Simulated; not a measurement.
# MoCl6K2, r2SCAN: a self-consistent calculation at fixed positions

Program: an electronic-structure code (development build), plane waves with its own PAW datasets. The cell matches entry 1535942 of the Crystallography Open Database, at 1.000 times its volume per atom.

## Input

Lengths are in Å, energies in eV and positions fractional. Keys for the starting density, mixing and convergence are left out.

```yaml
crystal:
  lattice:
    - [0.0, 4.925039, 4.925039]
    - [4.925039, 0.0, 4.925039]
    - [4.925039, 4.925039, 0.0]
  atoms:
    - { symbol: Mo, position: [0.0, 0.0, 0.0] }
    - { symbol: Cl, position: [0.765, 0.235, 0.235] }
    - { symbol: Cl, position: [0.235, 0.765, 0.235] }
    - { symbol: Cl, position: [0.235, 0.765, 0.765] }
    - { symbol: Cl, position: [0.765, 0.235, 0.765] }
    - { symbol: Cl, position: [0.235, 0.235, 0.765] }
    - { symbol: Cl, position: [0.765, 0.765, 0.235] }
    - { symbol: K, position: [0.25, 0.25, 0.25] }
    - { symbol: K, position: [0.75, 0.75, 0.75] }
kpoints:
  mp_grid: { grid: [3, 3, 3], shift: [0.0, 0.0, 0.0] }
magnetization:
  spin_polarized: false
scf:
  occupations: { method: cold, width: 0.1644 }
  lower_state_search: "off"
hamiltonian:
  pseudopotentials: { kind: paw }
  xc: r2scan
basis:
  ecutwfc: 500
```

## Result

- Free energy: -14567.8434 eV per cell, -1618.6493 eV per atom (its zero depends on the PAW datasets)
- Energy extrapolated to zero smearing: -14567.8238 eV per cell
- Valence electrons: 74
- k-points at the start of the run: 4
- Spin: not polarised

Electrons near each atom are the smooth valence density's integral over a sphere (radii in Å: Mo 1.40, Cl 1.28, K 1.40). The spheres may overlap, only waves up to 11 Å⁻¹ are summed, and the values aren't ionic charges.

| Atom | Electrons |
|---|---|
| Mo 1 | 12.85 |
| Cl 2 | 6.29 |
| Cl 3 | 6.29 |
| Cl 4 | 6.29 |
| Cl 5 | 6.29 |
| Cl 6 | 6.29 |
| Cl 7 | 6.29 |
| K 8 | 7.78 |
| K 9 | 7.78 |

Long-wave Fourier components of the smooth valence density, as its integral over the cell times exp(-iG·r), in electrons:

| h k l | d, Å | Re | Im |
|---|---|---|---|
| 0 0 1 | 5.687 | 14.7 | 0.00 |
| 0 1 0 | 5.687 | 14.7 | 0.00 |
| 1 0 0 | 5.687 | 14.7 | 0.00 |
| 1 1 1 | 5.687 | 14.7 | 0.00 |
| 0 1 1 | 4.925 | 8.16 | 0.00 |
| 1 0 1 | 4.925 | 8.16 | 0.00 |
| 1 1 0 | 4.925 | 8.16 | 0.00 |
| 0 1 -1 | 3.482 | 11.8 | 0.00 |
| 1 0 -1 | 3.482 | 11.8 | 0.00 |
| 1 1 2 | 3.482 | 11.8 | 0.00 |
| 1 2 1 | 3.482 | 11.8 | 0.00 |
| 1 -1 0 | 3.482 | 11.8 | 0.00 |
| 2 1 1 | 3.482 | 11.8 | 0.00 |
| 0 1 2 | 2.970 | 6.86 | 0.00 |

This state isn't known to be the ground state.
